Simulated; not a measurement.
# Mn4Ge4Y4, PBE: a self-consistent calculation at fixed positions

Program: an electronic-structure code (development build), plane waves with its own PAW datasets. The cell is a slab in vacuum. It was generated, and needn't be a real material.

## Input

Lengths are in Å, energies in eV and positions fractional. Keys for the starting density, mixing and convergence are left out.

```yaml
crystal:
  lattice:
    - [4.086939, 0.0, 0.0]
    - [-0.023623, -8.087858, 0.0]
    - [0.0, 0.0, 14.644246]
  atoms:
    - { symbol: Mn, position: [0.712003, 0.056742, 0.127746] }
    - { symbol: Mn, position: [0.212397, 0.576544, 0.222743] }
    - { symbol: Mn, position: [0.662804, 0.445916, 0.369871] }
    - { symbol: Mn, position: [0.119805, 0.96748, 0.478928] }
    - { symbol: Ge, position: [0.729322, 0.377863, 0.191573] }
    - { symbol: Ge, position: [0.158012, 0.875354, 0.158232] }
    - { symbol: Ge, position: [0.693558, 0.135712, 0.444998] }
    - { symbol: Ge, position: [0.165914, 0.617593, 0.409377] }
    - { symbol: "Y", position: [0.715398, 0.688346, 0.049432] }
    - { symbol: "Y", position: [0.20171, 0.199893, 0.294666] }
    - { symbol: "Y", position: [0.694801, 0.81401, 0.310032] }
    - { symbol: "Y", position: [0.243689, 0.314969, 0.032555] }
kpoints:
  mp_grid: { grid: [5, 3, 1], shift: [0.5, 0.5, 0.0] }
magnetization:
  spin_polarized: false
scf:
  occupations: { method: fermi_dirac }
  lower_state_search: "off"
hamiltonian:
  pseudopotentials: { kind: paw }
  xc: pbe
basis:
  ecutwfc: 420
```

## Result

- Free energy: -48164.8236 eV per cell, -4013.7353 eV per atom (its zero depends on the PAW datasets)
- Energy extrapolated to zero smearing: -48164.4173 eV per cell
- Valence electrons: 160
- k-points at the start of the run: 8
- Spin: not polarised

Electrons near each atom are the smooth valence density's integral over a sphere (radii in Å: Mn 1.40, Ge 1.40, Y 1.40). The spheres may overlap, only waves up to 11 Å⁻¹ are summed, and the values aren't ionic charges.

| Atom | Electrons |
|---|---|
| Mn 1 | 14.25 |
| Mn 2 | 14.30 |
| Mn 3 | 14.31 |
| Mn 4 | 14.16 |
| Ge 5 | 13.02 |
| Ge 6 | 13.07 |
| Ge 7 | 12.96 |
| Ge 8 | 12.87 |
| Y 9 | 8.77 |
| Y 10 | 8.87 |
| Y 11 | 8.85 |
| Y 12 | 8.75 |

Long-wave Fourier components of the smooth valence density, as the integral over the cell of the density times exp(-iG·r), in electrons:

| h k l | d, Å | Re | Im |
|---|---|---|---|
| 0 0 1 | 14.644 | -10.5 | -99.7 |
| 0 1 0 | 8.088 | -0.77 | -1.39 |
| 0 0 2 | 7.322 | 0.74 | 0.46 |
| 0 1 1 | 7.080 | -4.00 | 10.3 |
| 0 1 -1 | 7.080 | -5.78 | -8.57 |
| 0 1 2 | 5.428 | 21.3 | -19.0 |
| 0 1 -2 | 5.428 | 17.1 | 12.5 |
| 0 0 3 | 4.881 | -20.6 | -31.8 |
| 0 1 3 | 4.179 | -29.5 | -12.4 |
| 0 1 -3 | 4.179 | -27.4 | 10.2 |
| 1 0 0 | 4.087 | 7.49 | 4.55 |
| 0 2 0 | 4.044 | 16.7 | -4.33 |
| 1 0 1 | 3.937 | -0.57 | 1.21 |
| 1 0 -1 | 3.937 | -9.36 | 5.74 |

This state isn't known to be the ground state. Spin polarisation was switched off, and a magnetic state may lie much lower.
